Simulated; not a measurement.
# Ti4C2S2, a composed functional: a self-consistent calculation at fixed positions

Program: an electronic-structure code (development build), plane waves with its own PAW datasets. The cell is strained, with displaced atoms. It was generated, and needn't be a real material.

## Input

Lengths are in Å, energies in eV and positions fractional. Keys for the starting density, mixing and convergence are left out.

```yaml
crystal:
  lattice:
    - [1.60567, 2.806837, -0.004925]
    - [-1.608003, 2.808185, -0.011925]
    - [0.024422, -0.033944, 11.219532]
  atoms:
    - { symbol: Ti, position: [0.33325, 0.336195, 0.102155] }
    - { symbol: Ti, position: [0.670845, 0.646457, 0.598103] }
    - { symbol: Ti, position: [0.365814, 0.320619, 0.4003] }
    - { symbol: Ti, position: [0.647899, 0.66401, 0.892542] }
    - { symbol: C, position: [0.990672, 0.019457, 0.99662] }
    - { symbol: C, position: [0.010976, 0.001426, 0.501595] }
    - { symbol: S, position: [0.674831, 0.673937, 0.249373] }
    - { symbol: S, position: [0.354833, 0.324396, 0.750211] }
kpoints:
  mp_grid: { grid: [4, 4, 1], shift: [0, 0, 0] }
magnetization:
  spin_polarized: false
scf:
  occupations: { method: fermi_dirac }
hamiltonian:
  pseudopotentials: { kind: paw }
  xc:
    exchange: pbe
    correlation: pbe
    exx: [{ coeff: 0.153, omega: 0.616 }, { coeff: 0.08 }]
total_charge: -1
basis:
  ecutwfc: 420
```

## Result

The hybrid ran on the mesh above. Its free energy and density were then corrected to a 6×6×2 mesh, by adding the change that a PBE run showed between the two meshes.

- Free energy: -12300.0958 eV per cell, -1537.5120 eV per atom (its zero depends on the PAW datasets)
- Valence electrons: 69
- k-points at the start of the run: 10
- Spin: not polarised

Electrons near each atom are the smooth valence density's integral over a sphere (radii in Å: Ti 1.40, C 1.06, S 1.32). The spheres may overlap, only waves up to 11 Å⁻¹ are summed, and the values aren't ionic charges.

| Atom | Electrons |
|---|---|
| Ti 1 | 11.33 |
| Ti 2 | 11.44 |
| Ti 3 | 11.39 |
| Ti 4 | 11.41 |
| C 5 | 3.90 |
| C 6 | 3.97 |
| S 7 | 5.73 |
| S 8 | 5.76 |

Long-wave Fourier components of the smooth valence density, as its integral over the cell times exp(-iG·r), in electrons:

| h k l | d, Å | Re | Im |
|---|---|---|---|
| 0 0 1 | 11.219 | -0.48 | 0.33 |
| 0 0 2 | 5.610 | 9.28 | 0.30 |
| 0 0 3 | 3.740 | -1.86 | 0.02 |
| 1 1 0 | 2.808 | -9.32 | -0.40 |
| 0 0 4 | 2.805 | -13.7 | -0.91 |
| 0 1 0 | 2.790 | -11.8 | -1.03 |
| 1 0 0 | 2.788 | -13.4 | 0.68 |
| 1 1 -1 | 2.727 | -11.0 | -0.85 |
| 1 1 1 | 2.720 | 10.5 | 0.57 |
| 0 1 -1 | 2.712 | 9.89 | 0.88 |
| 1 0 1 | 2.706 | -9.05 | -0.96 |
| 1 0 -1 | 2.705 | 9.86 | -0.91 |
| 0 1 1 | 2.703 | -9.56 | -0.47 |
| 1 1 -2 | 2.517 | 2.71 | -1.02 |

This state isn't known to be the ground state.
